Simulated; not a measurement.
# Ag2Ga2S4, LDA with spin-orbit coupling: a self-consistent calculation at fixed positions

Program: an electronic-structure code (development build), plane waves with its own PAW datasets. The cell matches entry 1509348 of the Crystallography Open Database, at 0.989 times its volume per atom.

## Input

Lengths are in Å, energies in eV and positions fractional. Keys for the starting density, mixing and convergence are left out.

```yaml
crystal:
  lattice:
    - [0.0, 5.721353, 0.0]
    - [5.721353, 0.0, 0.0]
    - [2.860676, 2.860676, -5.110663]
  atoms:
    - { symbol: Ag, position: [0.0, 0.0, 0.0] }
    - { symbol: Ag, position: [0.75, 0.25, 0.5] }
    - { symbol: Ga, position: [0.5, 0.5, 0.0] }
    - { symbol: Ga, position: [0.25, 0.75, 0.5] }
    - { symbol: S, position: [0.375, 0.405, 0.75] }
    - { symbol: S, position: [0.595, 0.125, 0.25] }
    - { symbol: S, position: [0.875, 0.845, 0.75] }
    - { symbol: S, position: [0.155, 0.625, 0.25] }
kpoints:
  mp_grid: { grid: [4, 4, 4], shift: [0.0, 0.0, 0.0] }
magnetization:
  noncollinear: true
  spin_orbit: true
scf:
  occupations: { method: fermi_dirac, width: 0.0151 }
hamiltonian:
  pseudopotentials: { kind: paw_fr }
  xc: lda
basis:
  ecutwfc: 420
```

## Result

- Free energy: -25817.1026 eV per cell, -3227.1378 eV per atom (its zero depends on the PAW datasets)
- Energy extrapolated to zero smearing: -25817.1026 eV per cell
- Valence electrons: 88
- k-points at the start of the run: 13
- Spin: spinor wavefunctions, with every site's spin moment under 0.01 μB

Electrons near each atom are the smooth valence density's integral over a sphere (radii in Å: Ag 1.40, Ga 1.40, S 1.32). The spheres may overlap, only waves up to 11 Å⁻¹ are summed, and the values aren't ionic charges.

| Atom | Electrons |
|---|---|
| Ag 1 | 18.14 |
| Ag 2 | 18.14 |
| Ga 3 | 12.33 |
| Ga 4 | 12.33 |
| S 5 | 5.41 |
| S 6 | 5.41 |
| S 7 | 5.41 |
| S 8 | 5.41 |

Long-wave Fourier components of the smooth valence density, as its integral over the cell times exp(-iG·r), in electrons:

| h k l | d, Å | Re | Im |
|---|---|---|---|
| 0 1 0 | 4.992 | 3.96 | -3.96 |
| 0 1 1 | 4.992 | 3.96 | 3.96 |
| 1 0 0 | 4.992 | 3.96 | 3.96 |
| 1 0 1 | 4.992 | 3.96 | -3.96 |
| 1 1 2 | 3.172 | 44.8 | -11.2 |
| 1 1 0 | 3.172 | 44.8 | 11.2 |
| 1 -1 1 | 3.172 | 44.8 | 11.2 |
| 1 -1 -1 | 3.172 | 44.8 | -11.2 |
| 0 1 2 | 2.927 | 4.22 | -4.22 |
| 0 1 -1 | 2.927 | 4.22 | 4.22 |
| 1 0 2 | 2.927 | 4.22 | 4.22 |
| 1 0 -1 | 2.927 | 4.22 | -4.22 |
| 0 2 1 | 2.861 | 32.8 | 0.00 |
| 2 0 1 | 2.861 | 32.8 | 0.00 |

This state isn't known to be the ground state.
